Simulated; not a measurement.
# Cd4In4, r2SCAN: a self-consistent calculation at fixed positions

Program: an electronic-structure code (development build), plane waves with its own PAW datasets. The cell is a slab in vacuum. It was generated, and needn't be a real material.

## Input

Lengths are in Å, energies in eV and positions fractional. Keys for the starting density, mixing and convergence are left out.

```yaml
crystal:
  lattice:
    - [3.865223, 0.0, 0.0]
    - [0.121717, -3.931422, 0.0]
    - [0.0, 0.0, 31.15076191]
  atoms:
    - { symbol: Cd, position: [0.567526, 0.528982, 0.3352206] }
    - { symbol: Cd, position: [0.530963, 0.544411, 0.47360689] }
    - { symbol: Cd, position: [0.637332, 0.484121, 0.60460543] }
    - { symbol: Cd, position: [0.698967, 0.64542, 0.72713348] }
    - { symbol: In, position: [0.000401, 0.905332, 0.27286652] }
    - { symbol: In, position: [0.038568, 0.076387, 0.40785231] }
    - { symbol: In, position: [0.983602, 0.957441, 0.54574568] }
    - { symbol: In, position: [0.167841, 0.034526, 0.6590473] }
kpoints:
  mp_grid: { grid: [5, 5, 1], shift: [0.5, 0.5, 0.0] }
magnetization:
  spin_polarized: false
scf:
  occupations: { method: methfessel_paxton, width: 0.0225 }
  lower_state_search: "off"
hamiltonian:
  pseudopotentials: { kind: paw }
  xc: r2scan
efield:
  axis: 3
  dipole_correction: true
  amplitude: 0.092
basis:
  ecutwfc: 500
```

## Result

- Free energy: -55517.3293 eV per cell, -6939.6662 eV per atom (its zero depends on the PAW datasets)
- Energy extrapolated to zero smearing: -55517.3292 eV per cell
- Valence electrons: 132
- k-points at the start of the run: 13
- Spin: not polarised

Electrons near each atom are the smooth valence density's integral over a sphere (radii in Å: Cd 1.40, In 1.40). The spheres may overlap, only waves up to 11 Å⁻¹ are summed, and the values aren't ionic charges.

| Atom | Electrons |
|---|---|
| Cd 1 | 18.61 |
| Cd 2 | 18.57 |
| Cd 3 | 18.68 |
| Cd 4 | 18.58 |
| In 5 | 11.27 |
| In 6 | 11.25 |
| In 7 | 11.31 |
| In 8 | 11.32 |

Long-wave Fourier components of the smooth valence density, as its integral over the cell times exp(-iG·r), in electrons:

| h k l | d, Å | Re | Im |
|---|---|---|---|
| 0 0 1 | 31.151 | -80.5 | 6.12 |
| 0 0 2 | 15.575 | -6.38 | -4.15 |
| 0 0 3 | 10.384 | 29.2 | 0.50 |
| 0 0 4 | 7.788 | 2.99 | -2.80 |
| 0 0 5 | 6.230 | -15.4 | 2.97 |
| 0 0 6 | 5.192 | -4.90 | 9.66 |
| 0 0 7 | 4.450 | 10.9 | -25.3 |
| 0 1 0 | 3.931 | -21.9 | 19.3 |
| 0 1 1 | 3.901 | 10.6 | -9.79 |
| 0 1 -1 | 3.901 | 19.4 | 0.43 |
| 0 0 8 | 3.894 | 7.37 | 23.5 |
| 1 0 0 | 3.863 | -12.8 | 26.7 |
| 1 0 1 | 3.834 | 0.52 | -16.2 |
| 1 0 -1 | 3.834 | 21.6 | -8.66 |

This state isn't known to be the ground state.
